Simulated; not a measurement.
# F6Rb2CoSnAs2S6K2, PBE +U: a self-consistent calculation at fixed positions

Program: an electronic-structure code (development build), plane waves with its own PAW datasets. The cell is a stack of two films. It was generated, and needn't be a real material.

## Input

Lengths are in Å, energies in eV and positions fractional. Keys for the starting density, mixing and convergence are left out.

```yaml
crystal:
  lattice:
    - [6.305718, -0.000295, -6.9e-05]
    - [3.153114, -5.457776, -0.001492]
    - [-0.000145, 0.003523, 13.178783]
  atoms:
    - { symbol: F, position: [0.630136, 0.485998, 0.108528], spin: 0.0 }
    - { symbol: F, position: [0.226217, 0.893975, 0.107287], spin: 0.0 }
    - { symbol: F, position: [0.42881, 0.102421, 0.302777], spin: 0.0 }
    - { symbol: F, position: [0.836691, 0.685853, 0.290523], spin: 0.0 }
    - { symbol: F, position: [0.843034, 0.058034, 0.303792], spin: 0.0 }
    - { symbol: F, position: [0.235786, 0.423822, 0.105994], spin: 0.0 }
    - { symbol: Rb, position: [0.717692, 0.943715, 0.096315], spin: 0.0 }
    - { symbol: Rb, position: [0.372719, 0.625385, 0.265112], spin: 0.0 }
    - { symbol: Co, position: [0.383226, 0.582806, 0.013952], spin: 3.0 }
    - { symbol: Sn, position: [0.49256, 0.49369, 0.681047], spin: 0.0 }
    - { symbol: As, position: [0.817315, 0.866041, 0.722722], spin: 0.0 }
    - { symbol: As, position: [0.158461, 0.168715, 0.629971], spin: 0.0 }
    - { symbol: S, position: [0.680065, 0.639655, 0.807087], spin: 0.0 }
    - { symbol: S, position: [0.583262, 0.202912, 0.806222], spin: 0.0 }
    - { symbol: S, position: [0.190755, 0.735526, 0.816206], spin: 0.0 }
    - { symbol: S, position: [0.235881, 0.41749, 0.53391], spin: 0.0 }
    - { symbol: S, position: [0.362154, 0.863543, 0.530618], spin: 0.0 }
    - { symbol: S, position: [0.8369, 0.272201, 0.533603], spin: 0.0 }
    - { symbol: K, position: [0.792933, 0.853832, 0.442214], spin: 0.0 }
    - { symbol: K, position: [0.157794, 0.190571, 0.910993], spin: 0.0 }
kpoints:
  mp_grid: { grid: [4, 4, 2], shift: [0.0, 0.0, 0.0] }
magnetization:
  spin_polarized: true
scf:
  occupations: { method: fermi_dirac, width: 0.0166 }
hamiltonian:
  pseudopotentials: { kind: paw }
  xc: pbe
  hubbard: { projectors: atomic, sites: [{ species: Co, l: d, u_eff: 3.31 }] }
basis:
  ecutwfc: 420
```

## Result

- Free energy: -40736.5532 eV per cell, -2036.8277 eV per atom (its zero depends on the PAW datasets)
- Energy extrapolated to zero smearing: -40736.5488 eV per cell
- Valence electrons: 175
- k-points at the start of the run: 20
- Spin: collinear
- Total spin moment of the cell: about 1.0 μB

Electrons near each atom are the smooth valence density's integral over a sphere (radii in Å: F 0.96, Rb 1.40, Co 1.39, Sn 1.40, As 1.40, S 1.32, K 1.40). The spheres may overlap, only waves up to 11 Å⁻¹ are summed, and the values aren't ionic charges. The spin moments are the program's own, from other spheres that don't overlap.

| Atom | Electrons | Spin moment, μB |
|---|---|---|
| F 1 | 6.69 | 0.09 |
| F 2 | 6.65 | 0.07 |
| F 3 | 6.47 | -0.49 |
| F 4 | 6.55 | -0.38 |
| F 5 | 6.50 | -0.46 |
| F 6 | 6.63 | 0.07 |
| Rb 7 | 7.43 | 0.00 |
| Rb 8 | 7.49 | 0.00 |
| Co 9 | 16.23 | 2.36 |
| Sn 10 | 12.34 | 0.00 |
| As 11 | 14.11 | 0.00 |
| As 12 | 14.39 | 0.00 |
| S 13 | 5.38 | 0.00 |
| S 14 | 5.54 | 0.00 |
| S 15 | 5.34 | -0.01 |
| S 16 | 5.24 | -0.12 |
| S 17 | 5.32 | -0.14 |
| S 18 | 5.27 | -0.12 |
| K 19 | 8.00 | 0.00 |
| K 20 | 7.84 | 0.00 |

Eigenvalues of the Hubbard occupation matrices (spin up; spin down):

- Co 9 3d: 0.99 0.99 1.00 1.00 1.00; 0.09 0.14 0.21 0.99 0.99

Long-wave Fourier components of the smooth valence density, as its integral over the cell times exp(-iG·r), in electrons:

| h k l | d, Å | Re | Im |
|---|---|---|---|
| 0 0 1 | 13.179 | 3.23 | 10.3 |
| 0 0 2 | 6.589 | -11.1 | -27.4 |
| 1 1 0 | 5.460 | 12.8 | 11.5 |
| 1 0 0 | 5.460 | -16.7 | -9.10 |
| 0 1 0 | 5.458 | -3.08 | 12.2 |
| 1 1 -1 | 5.045 | 11.8 | 1.93 |
| 1 0 1 | 5.045 | -12.6 | -9.92 |
| 1 1 1 | 5.044 | 24.7 | 3.56 |
| 1 0 -1 | 5.044 | -16.5 | -18.8 |
| 0 1 -1 | 5.043 | -26.8 | 10.8 |
| 0 1 1 | 5.041 | -9.36 | 8.56 |
| 0 0 3 | 4.393 | 21.0 | -12.6 |
| 1 1 -2 | 4.205 | 16.5 | -0.41 |
| 1 0 2 | 4.205 | -16.9 | -16.7 |

This state isn't known to be the ground state.
